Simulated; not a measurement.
# PdLu, r2SCAN: a self-consistent calculation at fixed positions

Program: an electronic-structure code (development build), plane waves with its own PAW datasets. The cell is a known structure type with other elements put in, at an estimated volume. It was generated, and needn't be a real material.

## Input

Lengths are in Å, energies in eV and positions fractional. Keys for the starting density, mixing and convergence are left out.

```yaml
crystal:
  lattice:
    - [3.404873, 0.0, 0.0]
    - [0.0, 3.404873, 0.0]
    - [0.0, 0.0, 3.404873]
  atoms:
    - { symbol: Pd, position: [0.0, 0.0, 0.0] }
    - { symbol: Lu, position: [0.5, 0.5, 0.5] }
kpoints:
  mp_grid: { grid: [5, 5, 5], shift: [0.5, 0.5, 0.5] }
magnetization:
  spin_polarized: false
scf:
  occupations: { method: fermi_dirac }
  lower_state_search: "off"
hamiltonian:
  pseudopotentials: { kind: paw }
  xc: r2scan
basis:
  ecutwfc: 500
```

## Result

- Free energy: -21731.5146 eV per cell, -10865.7573 eV per atom (its zero depends on the PAW datasets)
- Energy extrapolated to zero smearing: -21731.5124 eV per cell
- Valence electrons: 43
- k-points at the start of the run: 10
- Spin: not polarised

Electrons near each atom are the smooth valence density's integral over a sphere (radii in Å: Pd 1.40, Lu 1.40). The spheres may overlap, only waves up to 11 Å⁻¹ are summed, and the values aren't ionic charges.

| Atom | Electrons |
|---|---|
| Pd 1 | 17.38 |
| Lu 2 | 22.92 |

Long-wave Fourier components of the smooth valence density, as its integral over the cell times exp(-iG·r), in electrons:

| h k l | d, Å | Re | Im |
|---|---|---|---|
| 0 0 1 | 3.405 | -5.55 | 0.00 |
| 0 1 0 | 3.405 | -5.55 | 0.00 |
| 1 0 0 | 3.405 | -5.55 | 0.00 |
| 0 1 1 | 2.408 | 24.2 | 0.00 |
| 0 1 -1 | 2.408 | 24.2 | 0.00 |
| 1 0 1 | 2.408 | 24.2 | 0.00 |
| 1 0 -1 | 2.408 | 24.2 | 0.00 |
| 1 1 0 | 2.408 | 24.2 | 0.00 |
| 1 -1 0 | 2.408 | 24.2 | 0.00 |
| 1 1 1 | 1.966 | -5.29 | 0.00 |
| 1 1 -1 | 1.966 | -5.29 | 0.00 |
| 1 -1 1 | 1.966 | -5.29 | 0.00 |
| 1 -1 -1 | 1.966 | -5.29 | 0.00 |
| 0 0 2 | 1.702 | 15.9 | 0.00 |

This state isn't known to be the ground state.
